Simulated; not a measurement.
# InSiTe3, a composed functional: a self-consistent calculation at fixed positions

Program: an electronic-structure code (development build), plane waves with its own PAW datasets. The cell matches entry 1540884 of the Crystallography Open Database, at 0.973 times its volume per atom.

## Input

Lengths are in Å, energies in eV and positions fractional. Keys for the starting density, mixing and convergence are left out.

```yaml
crystal:
  lattice:
    - [6.9769473, 0.0, 0.0]
    - [-3.48847365, 6.04221215, 0.0]
    - [0.0, 0.0, 7.03540974]
  atoms:
    - { symbol: In, position: [0.3333, 0.6667, 0.4999] }
    - { symbol: Si, position: [0.0, 0.0, 0.3382] }
    - { symbol: Te, position: [0.0, 0.6601, 0.23403] }
    - { symbol: Te, position: [0.3399, 0.3399, 0.23403] }
    - { symbol: Te, position: [0.6601, 0.0, 0.23403] }
kpoints:
  mp_grid: { grid: [3, 3, 3], shift: [0.0, 0.0, 0.0] }
magnetization:
  spin_polarized: false
scf:
  occupations: { method: fermi_dirac }
  lower_state_search: "off"
hamiltonian:
  pseudopotentials: { kind: paw }
  xc: { exchange: { b88: 0.64, rpw86: 0.36 }, correlation: pbe }
basis:
  ecutwfc: 420
```

## Result

- Free energy: -27304.7842 eV per cell, -5460.9568 eV per atom (its zero depends on the PAW datasets)
- Energy extrapolated to zero smearing: -27304.7002 eV per cell
- Valence electrons: 65
- k-points at the start of the run: 14
- Spin: not polarised

Electrons near each atom are the smooth valence density's integral over a sphere (radii in Å: In 1.40, Si 1.40, Te 1.40). The spheres may overlap, only waves up to 11 Å⁻¹ are summed, and the values aren't ionic charges.

| Atom | Electrons |
|---|---|
| In 1 | 11.35 |
| Si 2 | 3.28 |
| Te 3 | 14.07 |
| Te 4 | 14.07 |
| Te 5 | 14.07 |

Long-wave Fourier components of the smooth valence density, as the integral over the cell of the density times exp(-iG·r), in electrons:

| h k l | d, Å | Re | Im |
|---|---|---|---|
| 0 0 1 | 7.035 | -8.81 | -45.3 |
| 1 0 0 | 6.042 | -3.68 | -9.53 |
| 1 -1 0 | 6.042 | -3.69 | 9.53 |
| 0 1 0 | 6.042 | -3.68 | 9.53 |
| 1 0 1 | 4.584 | 3.81 | 7.52 |
| 1 0 -1 | 4.584 | 3.78 | 9.62 |
| 1 -1 1 | 4.584 | 3.79 | -9.62 |
| 1 -1 -1 | 4.584 | 3.82 | -7.52 |
| 0 1 1 | 4.584 | 3.78 | -9.62 |
| 0 1 -1 | 4.584 | 3.81 | -7.52 |
| 0 0 2 | 3.518 | -23.5 | -4.85 |
| 2 -1 0 | 3.489 | -5.84 | -27.4 |
| 1 1 0 | 3.489 | -5.84 | 27.4 |
| 1 -2 0 | 3.489 | -5.84 | 27.4 |

This state isn't known to be the ground state.
